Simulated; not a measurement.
# Pd4Sn4, r2SCANh: a self-consistent calculation at fixed positions

Program: an electronic-structure code (development build), plane waves with its own PAW datasets. The cell is a known structure type with other elements put in, then strained and with its atoms displaced. It was generated, and needn't be a real material.

## Input

Lengths are in Å, energies in eV and positions fractional. Keys for the starting density, mixing and convergence are left out.

```yaml
crystal:
  lattice:
    - [6.335468, 0.048459, -0.003421]
    - [0.045706, 6.042871, 0.01337]
    - [-0.002078, 0.00861, 3.846133]
  atoms:
    - { symbol: Pd, position: [0.236095, 3.5e-05, 0.229867] }
    - { symbol: Pd, position: [0.790189, 0.995289, 0.785605] }
    - { symbol: Pd, position: [0.706423, 0.471345, 0.740393] }
    - { symbol: Pd, position: [0.302961, 0.52369, 0.230126] }
    - { symbol: Sn, position: [0.611492, 0.240136, 0.325124] }
    - { symbol: Sn, position: [0.427941, 0.8058, 0.73551] }
    - { symbol: Sn, position: [0.065245, 0.263037, 0.82176] }
    - { symbol: Sn, position: [0.944236, 0.686184, 0.205539] }
kpoints:
  mp_grid: { grid: [2, 2, 3], shift: [0, 0, 0] }
magnetization:
  spin_polarized: false
scf:
  occupations: { method: fermi_dirac }
hamiltonian:
  pseudopotentials: { kind: paw }
  xc: r2scanh
basis:
  ecutwfc: 500
```

## Result

The hybrid ran on the mesh above. Its free energy and density were then corrected to a 3×3×5 mesh, by adding the change that an r2SCAN run showed between the two meshes.

- Free energy: -52097.0950 eV per cell, -6512.1369 eV per atom (its zero depends on the PAW datasets)
- Valence electrons: 128
- k-points at the start of the run: 8
- Spin: not polarised

Electrons near each atom are the smooth valence density's integral over a sphere (radii in Å: Pd 1.40, Sn 1.40). The spheres may overlap, only waves up to 11 Å⁻¹ are summed, and the values aren't ionic charges.

| Atom | Electrons |
|---|---|
| Pd 1 | 17.64 |
| Pd 2 | 17.67 |
| Pd 3 | 17.81 |
| Pd 4 | 17.57 |
| Sn 5 | 12.67 |
| Sn 6 | 12.48 |
| Sn 7 | 12.51 |
| Sn 8 | 12.41 |

Long-wave Fourier components of the smooth valence density, as its integral over the cell times exp(-iG·r), in electrons:

| h k l | d, Å | Re | Im |
|---|---|---|---|
| 1 0 0 | 6.335 | -1.91 | 1.64 |
| 0 1 0 | 6.042 | -0.36 | -1.62 |
| 1 1 0 | 4.406 | 12.8 | -4.07 |
| 1 -1 0 | 4.340 | -2.61 | -1.52 |
| 0 0 1 | 3.846 | 7.29 | 0.28 |
| 1 0 -1 | 3.289 | 43.1 | -4.12 |
| 1 0 1 | 3.286 | -22.9 | -3.97 |
| 0 1 1 | 3.251 | 5.21 | 6.96 |
| 0 1 -1 | 3.238 | -1.57 | -2.81 |
| 2 0 0 | 3.167 | -23.7 | 2.52 |
| 0 2 0 | 3.021 | 17.7 | 1.12 |
| 1 1 1 | 2.901 | 19.1 | -0.98 |
| 1 1 -1 | 2.894 | -27.7 | -0.38 |
| 1 -1 -1 | 2.884 | 29.2 | 3.30 |

This state isn't known to be the ground state.
